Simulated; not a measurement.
# SnYAuGe2Ba2Ga2H2, r2SCAN: a self-consistent calculation at fixed positions

Program: an electronic-structure code (development build), plane waves with its own PAW datasets. The cell is a stack of two films. It was generated, and needn't be a real material.

## Input

Lengths are in Å, energies in eV and positions fractional. Keys for the starting density, mixing and convergence are left out.

```yaml
crystal:
  lattice:
    - [4.692389, -0.011778, 0.0099]
    - [2.356394, -4.037778, 0.008011]
    - [0.031103, -0.011104, 14.698959]
  atoms:
    - { symbol: Sn, position: [0.902429, 0.445465, 0.068186] }
    - { symbol: "Y", position: [0.605599, 0.065901, 0.22067] }
    - { symbol: Au, position: [0.28255, 0.75197, 0.142591] }
    - { symbol: Ge, position: [0.48106, 0.77251, 0.542646] }
    - { symbol: Ge, position: [0.43821, 0.797865, 0.878534] }
    - { symbol: Ba, position: [0.237349, 0.386608, 0.394237] }
    - { symbol: Ba, position: [0.173979, 0.415875, 0.72279] }
    - { symbol: Ga, position: [0.886947, 0.101075, 0.571469] }
    - { symbol: Ga, position: [0.831769, 0.086402, 0.906753] }
    - { symbol: H, position: [0.865037, 0.056575, 0.348297] }
    - { symbol: H, position: [0.826679, 0.078171, 0.692753] }
kpoints:
  mp_grid: { grid: [5, 5, 2], shift: [0.5, 0.0, 0.5] }
magnetization:
  spin_polarized: false
scf:
  occupations: { method: gaussian, width: 0.1226 }
  lower_state_search: "off"
hamiltonian:
  pseudopotentials: { kind: paw }
  xc: r2scan
basis:
  ecutwfc: 500
```

## Result

- Free energy: -51211.9739 eV per cell, -4655.6340 eV per atom (its zero depends on the PAW datasets)
- Energy extrapolated to zero smearing: -51211.9584 eV per cell
- Valence electrons: 120
- k-points at the start of the run: 25
- Spin: not polarised

Electrons near each atom are the smooth valence density's integral over a sphere (radii in Å: Sn 1.40, Y 1.40, Au 1.40, Ge 1.40, Ba 1.40, Ga 1.40, H 0.66). The spheres may overlap, only waves up to 11 Å⁻¹ are summed, and the values aren't ionic charges.

| Atom | Electrons |
|---|---|
| Sn 1 | 12.15 |
| Y 2 | 8.85 |
| Au 3 | 17.93 |
| Ge 4 | 12.89 |
| Ge 5 | 12.75 |
| Ba 6 | 7.39 |
| Ba 7 | 7.37 |
| Ga 8 | 11.98 |
| Ga 9 | 11.80 |
| H 10 | 0.65 |
| H 11 | 0.65 |

Long-wave Fourier components of the smooth valence density, as its integral over the cell times exp(-iG·r), in electrons:

| h k l | d, Å | Re | Im |
|---|---|---|---|
| 0 0 1 | 14.699 | 11.8 | -1.24 |
| 0 0 2 | 7.349 | 13.0 | -16.5 |
| 0 0 3 | 4.900 | -28.6 | 16.5 |
| 1 1 0 | 4.064 | 18.7 | -14.5 |
| 1 0 0 | 4.047 | -5.01 | -2.22 |
| 0 1 0 | 4.032 | 12.4 | 11.9 |
| 1 1 1 | 3.922 | 11.8 | -2.92 |
| 1 1 -1 | 3.913 | -2.11 | -8.12 |
| 1 0 1 | 3.905 | -4.05 | 3.07 |
| 1 0 -1 | 3.899 | 11.8 | -1.22 |
| 0 1 1 | 3.890 | -0.54 | 13.5 |
| 0 1 -1 | 3.887 | -6.63 | -0.23 |
| 0 0 4 | 3.675 | -24.8 | -4.77 |
| 1 1 2 | 3.563 | -0.16 | -26.5 |

This state isn't known to be the ground state.
